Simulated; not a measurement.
# H2O4In2, Hartree-Fock: a self-consistent calculation at fixed positions

Program: an electronic-structure code (development build), plane waves with its own PAW datasets. The cell is strained, with displaced atoms. It was generated, and needn't be a real material.

## Input

Lengths are in Å, energies in eV and positions fractional. Keys for the starting density, mixing and convergence are left out.

```yaml
crystal:
  lattice:
    - [5.395749, 0.031397, -0.041118]
    - [0.027219, 4.582092, 0.002379]
    - [-0.025562, 0.001706, 3.332561]
  atoms:
    - { symbol: H, position: [0.519785, 0.205182, 0.991523] }
    - { symbol: H, position: [0.018157, 0.781529, 0.513181] }
    - { symbol: O, position: [0.652272, 0.028086, 0.99396] }
    - { symbol: O, position: [0.13445, 0.990519, 0.51752] }
    - { symbol: O, position: [0.364039, 0.473705, 0.005919] }
    - { symbol: O, position: [0.856706, 0.519468, 0.513348] }
    - { symbol: In, position: [0.003656, 0.264556, 0.000752] }
    - { symbol: In, position: [0.49182, 0.732649, 0.505449] }
kpoints:
  mp_grid: { grid: [2, 3, 4], shift: [0, 0, 0] }
magnetization:
  spin_polarized: false
scf:
  occupations: { method: fermi_dirac, width: 0.0255 }
hamiltonian:
  pseudopotentials: { kind: paw }
  xc: hf
basis:
  ecutwfc: 420
```

## Result

The hybrid ran on the mesh above. Its free energy and density were then corrected to a 4×4×5 mesh, by adding the change that a PBE run showed between the two meshes.

- Free energy: -13348.4615 eV per cell, -1668.5577 eV per atom (its zero depends on the PAW datasets)
- Valence electrons: 52
- k-points at the start of the run: 14
- Spin: not polarised

Electrons near each atom are the smooth valence density's integral over a sphere (radii in Å: H 0.66, O 0.95, In 1.40). The spheres may overlap, only waves up to 11 Å⁻¹ are summed, and the values aren't ionic charges.

| Atom | Electrons |
|---|---|
| H 1 | 0.86 |
| H 2 | 0.72 |
| O 3 | 5.91 |
| O 4 | 5.89 |
| O 5 | 5.84 |
| O 6 | 5.83 |
| In 7 | 11.40 |
| In 8 | 11.28 |

Long-wave Fourier components of the smooth valence density, as the integral over the cell of the density times exp(-iG·r), in electrons:

| h k l | d, Å | Re | Im |
|---|---|---|---|
| 1 0 0 | 5.395 | 0.31 | -0.16 |
| 0 1 0 | 4.582 | -1.72 | -0.90 |
| 1 1 0 | 3.513 | 0.96 | -13.8 |
| 1 -1 0 | 3.472 | 0.50 | 14.1 |
| 0 0 1 | 3.332 | 0.06 | 1.27 |
| 1 0 -1 | 2.855 | 2.40 | 0.05 |
| 1 0 1 | 2.816 | 2.01 | 0.66 |
| 2 0 0 | 2.697 | 11.0 | 0.34 |
| 0 1 1 | 2.696 | -0.24 | -16.3 |
| 0 1 -1 | 2.693 | 0.47 | -17.1 |
| 1 1 -1 | 2.429 | -2.12 | 12.3 |
| 1 -1 -1 | 2.417 | -1.55 | 11.7 |
| 1 1 1 | 2.407 | -0.80 | 12.2 |
| 1 -1 1 | 2.391 | -0.60 | 11.3 |

This state isn't known to be the ground state.
